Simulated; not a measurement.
# ErSi2O8K3, a composed functional: a self-consistent calculation at fixed positions

Program: an electronic-structure code (development build), plane waves with its own PAW datasets. The cell is a known structure type with other elements put in, then strained and with its atoms displaced. It was generated, and needn't be a real material.

## Input

Lengths are in Å, energies in eV and positions fractional. Keys for the starting density, mixing and convergence are left out.

```yaml
crystal:
  lattice:
    - [5.811293, 0.002608, -0.000516]
    - [-2.903388, 5.033679, 0.000347]
    - [-0.000667, 0.000133, 7.521865]
  atoms:
    - { symbol: Er, position: [0.007953, 0.017241, 0.498825] }
    - { symbol: Si, position: [0.657589, 0.327893, 0.754622] }
    - { symbol: Si, position: [0.326837, 0.660338, 0.247537] }
    - { symbol: O, position: [0.670857, 0.339384, 0.960653] }
    - { symbol: O, position: [0.33477, 0.66891, 0.037145] }
    - { symbol: O, position: [0.343895, 0.176592, 0.676278] }
    - { symbol: O, position: [0.821666, 0.169565, 0.671991] }
    - { symbol: O, position: [0.826358, 0.646029, 0.67458] }
    - { symbol: O, position: [0.179144, 0.350097, 0.326315] }
    - { symbol: O, position: [0.183189, 0.835379, 0.329637] }
    - { symbol: O, position: [0.655476, 0.822891, 0.326565] }
    - { symbol: K, position: [0.679182, 0.33522, 0.289857] }
    - { symbol: K, position: [0.340144, 0.676257, 0.701398] }
    - { symbol: K, position: [0.987162, 0.994935, 0.001498] }
kpoints:
  mp_grid: { grid: [4, 4, 3], shift: [0.5, 0.5, 0.5] }
magnetization:
  spin_polarized: false
scf:
  occupations: { method: fermi_dirac }
  lower_state_search: "off"
hamiltonian:
  pseudopotentials: { kind: paw }
  xc:
    exchange: { pbe: { weight: 1.0, kappa: 0.663, mu: 0.2382 } }
    correlation: lyp
basis:
  ecutwfc: 420
```

## Result

- Free energy: -22560.0046 eV per cell, -1611.4289 eV per atom (its zero depends on the PAW datasets)
- Energy extrapolated to zero smearing: -22559.6399 eV per cell
- Valence electrons: 105
- k-points at the start of the run: 24
- Spin: not polarised

Electrons near each atom are the smooth valence density's integral over a sphere (radii in Å: Er 1.40, Si 1.40, O 0.95, K 1.40). The spheres may overlap, only waves up to 11 Å⁻¹ are summed, and the values aren't ionic charges.

| Atom | Electrons |
|---|---|
| Er 1 | 20.20 |
| Si 2 | 6.64 |
| Si 3 | 6.44 |
| O 4 | 5.74 |
| O 5 | 5.71 |
| O 6 | 5.75 |
| O 7 | 5.72 |
| O 8 | 5.69 |
| O 9 | 5.78 |
| O 10 | 5.71 |
| O 11 | 5.69 |
| K 12 | 7.88 |
| K 13 | 7.87 |
| K 14 | 7.80 |

Long-wave Fourier components of the smooth valence density, as its integral over the cell times exp(-iG·r), in electrons:

| h k l | d, Å | Re | Im |
|---|---|---|---|
| 0 0 1 | 7.522 | -21.2 | -0.17 |
| 1 0 0 | 5.035 | 14.1 | -0.12 |
| 0 1 0 | 5.035 | 14.3 | -1.60 |
| 1 -1 0 | 5.031 | 14.1 | 1.36 |
| 1 0 -1 | 4.184 | -12.2 | 2.38 |
| 0 1 1 | 4.184 | -12.6 | 1.87 |
| 0 1 -1 | 4.184 | -19.4 | 1.71 |
| 1 0 1 | 4.184 | -19.3 | 1.07 |
| 1 -1 -1 | 4.182 | -19.5 | -0.97 |
| 1 -1 1 | 4.182 | -11.8 | -1.15 |
| 0 0 2 | 3.761 | 0.75 | -0.06 |
| 1 0 -2 | 3.013 | 20.0 | -1.06 |
| 0 1 2 | 3.013 | 19.8 | -0.67 |
| 0 1 -2 | 3.013 | 17.4 | -1.06 |

This state isn't known to be the ground state.
